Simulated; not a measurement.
# Ni3Se2Pb2O, r2SCAN: a self-consistent calculation at fixed positions

Program: an electronic-structure code (development build), plane waves with its own PAW datasets. The cell is a crystal's, with a point defect. It was generated, and needn't be a real material.

## Input

Lengths are in Å, energies in eV and positions fractional. Keys for the starting density, mixing and convergence are left out.

```yaml
crystal:
  lattice:
    - [2.914978, 5.027926, -0.014422]
    - [-2.914218, 5.027487, -0.008228]
    - [-0.005505, -3.362891, 4.925179]
  atoms:
    - { symbol: Ni, position: [0.983303, 0.002348, 0.469405] }
    - { symbol: Ni, position: [0.479579, 0.989548, 0.474638] }
    - { symbol: Ni, position: [0.023883, 0.474077, 0.503562] }
    - { symbol: Se, position: [0.295539, 0.211822, 0.807571] }
    - { symbol: Se, position: [0.713341, 0.720905, 0.193983] }
    - { symbol: Pb, position: [0.511808, 0.498649, 0.482683] }
    - { symbol: Pb, position: [0.976244, 0.999156, 0.983282] }
    - { symbol: O, position: [0.086594, 0.637096, 0.134403] }
kpoints:
  mp_grid: { grid: [4, 4, 4], shift: [0.0, 0.5, 0.5] }
magnetization:
  spin_polarized: false
scf:
  occupations: { method: fermi_dirac, width: 0.0961 }
  lower_state_search: "off"
hamiltonian:
  pseudopotentials: { kind: paw }
  xc: r2scan
total_charge: -2
basis:
  ecutwfc: 500
```

## Result

- Free energy: -52875.8680 eV per cell, -6609.4835 eV per atom (its zero depends on the PAW datasets)
- Energy extrapolated to zero smearing: -52875.8136 eV per cell
- Valence electrons: 122
- k-points at the start of the run: 32
- Spin: not polarised

Electrons near each atom are the smooth valence density's integral over a sphere (radii in Å: Ni 1.38, Se 1.40, Pb 1.40, O 0.95). The spheres may overlap, only waves up to 11 Å⁻¹ are summed, and the values aren't ionic charges.

| Atom | Electrons |
|---|---|
| Ni 1 | 17.98 |
| Ni 2 | 18.11 |
| Ni 3 | 17.77 |
| Se 4 | 15.43 |
| Se 5 | 15.51 |
| Pb 6 | 12.12 |
| Pb 7 | 12.09 |
| O 8 | 5.67 |

Long-wave Fourier components of the smooth valence density, as its integral over the cell times exp(-iG·r), in electrons:

| h k l | d, Å | Re | Im |
|---|---|---|---|
| 0 0 1 | 4.918 | -34.7 | -9.37 |
| 0 1 0 | 4.771 | 13.4 | 2.38 |
| 1 0 0 | 4.766 | 13.4 | -3.03 |
| 1 1 -1 | 4.766 | 8.35 | 7.32 |
| 1 0 -1 | 4.171 | -16.6 | 3.56 |
| 0 1 -1 | 4.164 | -24.3 | 0.50 |
| 1 1 0 | 4.146 | -21.3 | -0.45 |
| 1 1 -2 | 2.980 | 15.0 | -3.01 |
| 0 1 1 | 2.976 | 22.1 | 6.75 |
| 1 0 1 | 2.971 | 19.7 | -0.68 |
| 1 -1 0 | 2.915 | 17.1 | -0.75 |
| 2 1 -1 | 2.906 | 19.6 | 3.21 |
| 1 2 -1 | 2.905 | 21.2 | 3.38 |
| 1 0 -2 | 2.551 | 5.50 | 2.84 |

This state isn't known to be the ground state.
